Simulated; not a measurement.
# I2Zn2O8H2, revPBE: a self-consistent calculation at fixed positions

Program: an electronic-structure code (development build), plane waves with its own PAW datasets. The cell is strained, with displaced atoms. It was generated, and needn't be a real material.

## Input

Lengths are in Å, energies in eV and positions fractional. Keys for the starting density, mixing and convergence are left out.

```yaml
crystal:
  lattice:
    - [4.654984, 0.071976, -0.045195]
    - [2.241005, -5.423183, -0.151219]
    - [0.06327, -0.144867, -6.542764]
  atoms:
    - { symbol: I, position: [0.772402, 0.384245, 0.643374] }
    - { symbol: I, position: [0.162777, 0.607095, 0.144279] }
    - { symbol: Zn, position: [0.461694, 0.005601, 0.89746] }
    - { symbol: Zn, position: [0.459539, 0.999429, 0.394779] }
    - { symbol: O, position: [0.6992, 0.11363, 0.646848] }
    - { symbol: O, position: [0.818078, 0.887617, 0.142141] }
    - { symbol: O, position: [0.039274, 0.313611, 0.428998] }
    - { symbol: O, position: [0.351029, 0.686022, 0.929753] }
    - { symbol: O, position: [0.575866, 0.316186, 0.426575] }
    - { symbol: O, position: [0.896204, 0.680878, 0.930337] }
    - { symbol: O, position: [0.210576, 0.175996, 0.150271] }
    - { symbol: O, position: [0.383507, 0.821427, 0.64552] }
    - { symbol: H, position: [0.032777, 0.330659, 0.139524] }
    - { symbol: H, position: [0.367178, 0.670084, 0.640299] }
kpoints:
  mp_grid: { grid: [4, 4, 3], shift: [0.0, 0.0, 0.0] }
magnetization:
  spin_polarized: false
scf:
  occupations: { method: gaussian, width: 0.2872 }
  lower_state_search: "off"
hamiltonian:
  pseudopotentials: { kind: paw }
  xc: revpbe
basis:
  ecutwfc: 420
```

## Result

- Free energy: -26241.0151 eV per cell, -1874.3582 eV per atom (its zero depends on the PAW datasets)
- Energy extrapolated to zero smearing: -26240.9270 eV per cell
- Valence electrons: 108
- k-points at the start of the run: 26
- Spin: not polarised

Electrons near each atom are the smooth valence density's integral over a sphere (radii in Å: I 1.40, Zn 1.40, O 0.95, H 0.66). The spheres may overlap, only waves up to 11 Å⁻¹ are summed, and the values aren't ionic charges.

| Atom | Electrons |
|---|---|
| I 1 | 16.33 |
| I 2 | 16.28 |
| Zn 3 | 11.27 |
| Zn 4 | 11.42 |
| O 5 | 5.85 |
| O 6 | 5.74 |
| O 7 | 5.78 |
| O 8 | 5.82 |
| O 9 | 5.77 |
| O 10 | 5.76 |
| O 11 | 5.84 |
| O 12 | 5.89 |
| H 13 | 1.08 |
| H 14 | 1.23 |

Long-wave Fourier components of the smooth valence density, as its integral over the cell times exp(-iG·r), in electrons:

| h k l | d, Å | Re | Im |
|---|---|---|---|
| 0 0 1 | 6.537 | 0.10 | -0.34 |
| 0 1 0 | 5.453 | 3.25 | -0.93 |
| 1 0 0 | 4.330 | -11.0 | -2.50 |
| 0 1 1 | 4.286 | 1.19 | 25.0 |
| 1 1 0 | 4.231 | -10.7 | -1.49 |
| 0 1 -1 | 4.095 | -1.36 | 24.1 |
| 1 1 1 | 3.612 | 6.92 | 27.0 |
| 1 0 1 | 3.611 | -7.97 | -25.6 |
| 1 0 -1 | 3.608 | 25.7 | -4.69 |
| 1 1 -1 | 3.494 | -24.9 | 4.75 |
| 0 0 2 | 3.268 | 6.16 | -8.21 |
| 1 -1 0 | 2.910 | -34.3 | -1.90 |
| 0 1 2 | 2.862 | 0.92 | 15.3 |
| 1 2 0 | 2.821 | -33.2 | -1.89 |

This state isn't known to be the ground state.
